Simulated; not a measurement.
# FeO3Ba, r2SCAN: a self-consistent calculation at fixed positions

Program: an electronic-structure code (development build), plane waves with its own PAW datasets. The cell is a slab in vacuum. It was generated, and needn't be a real material.

## Input

Lengths are in Å, energies in eV and positions fractional. Keys for the starting density, mixing and convergence are left out.

```yaml
crystal:
  lattice:
    - [3.786425, 0.0, 0.0]
    - [0.097299, -3.994453, 0.0]
    - [0.0, 0.0, 19.14187964]
  atoms:
    - { symbol: Fe, position: [0.477147, 0.507515, 0.44405253] }
    - { symbol: O, position: [0.525926, 0.045215, 0.44470929] }
    - { symbol: O, position: [0.012126, 0.46875, 0.45147337] }
    - { symbol: O, position: [0.544686, 0.549788, 0.55594748] }
    - { symbol: Ba, position: [0.060348, 0.982522, 0.54494204] }
kpoints:
  mp_grid: { grid: [5, 5, 1], shift: [0.0, 0.5, 0.0] }
magnetization:
  spin_polarized: false
scf:
  occupations: { method: fermi_dirac, width: 0.1426 }
  lower_state_search: "off"
hamiltonian:
  pseudopotentials: { kind: paw }
  xc: r2scan
efield:
  axis: 3
  dipole_correction: true
basis:
  ecutwfc: 500
```

## Result

- Free energy: -12154.7787 eV per cell, -2430.9557 eV per atom (its zero depends on the PAW datasets)
- Energy extrapolated to zero smearing: -12154.6082 eV per cell
- Valence electrons: 44
- k-points at the start of the run: 13
- Spin: not polarised

Electrons near each atom are the smooth valence density's integral over a sphere (radii in Å: Fe 1.40, O 0.95, Ba 1.40). The spheres may overlap, only waves up to 11 Å⁻¹ are summed, and the values aren't ionic charges.

| Atom | Electrons |
|---|---|
| Fe 1 | 16.16 |
| O 2 | 5.59 |
| O 3 | 5.64 |
| O 4 | 5.55 |
| Ba 5 | 7.45 |

Long-wave Fourier components of the smooth valence density, as its integral over the cell times exp(-iG·r), in electrons:

| h k l | d, Å | Re | Im |
|---|---|---|---|
| 0 0 1 | 19.142 | -41.1 | -4.56 |
| 0 0 2 | 9.571 | 33.0 | 8.50 |
| 0 0 3 | 6.381 | -21.5 | -11.3 |
| 0 0 4 | 4.785 | 8.70 | 12.6 |
| 0 1 0 | 3.994 | -12.6 | 0.31 |
| 0 1 1 | 3.910 | 10.5 | 3.49 |
| 0 1 -1 | 3.910 | 13.1 | -4.05 |
| 0 0 5 | 3.828 | 3.17 | -12.3 |
| 1 0 0 | 3.785 | -12.7 | -1.75 |
| 1 0 1 | 3.713 | 11.3 | 5.53 |
| 1 0 -1 | 3.713 | 12.1 | -2.23 |
| 0 1 2 | 3.686 | -7.06 | -6.77 |
| 0 1 -2 | 3.686 | -11.8 | 7.15 |
| 1 0 2 | 3.520 | -8.18 | -8.48 |

This state isn't known to be the ground state.
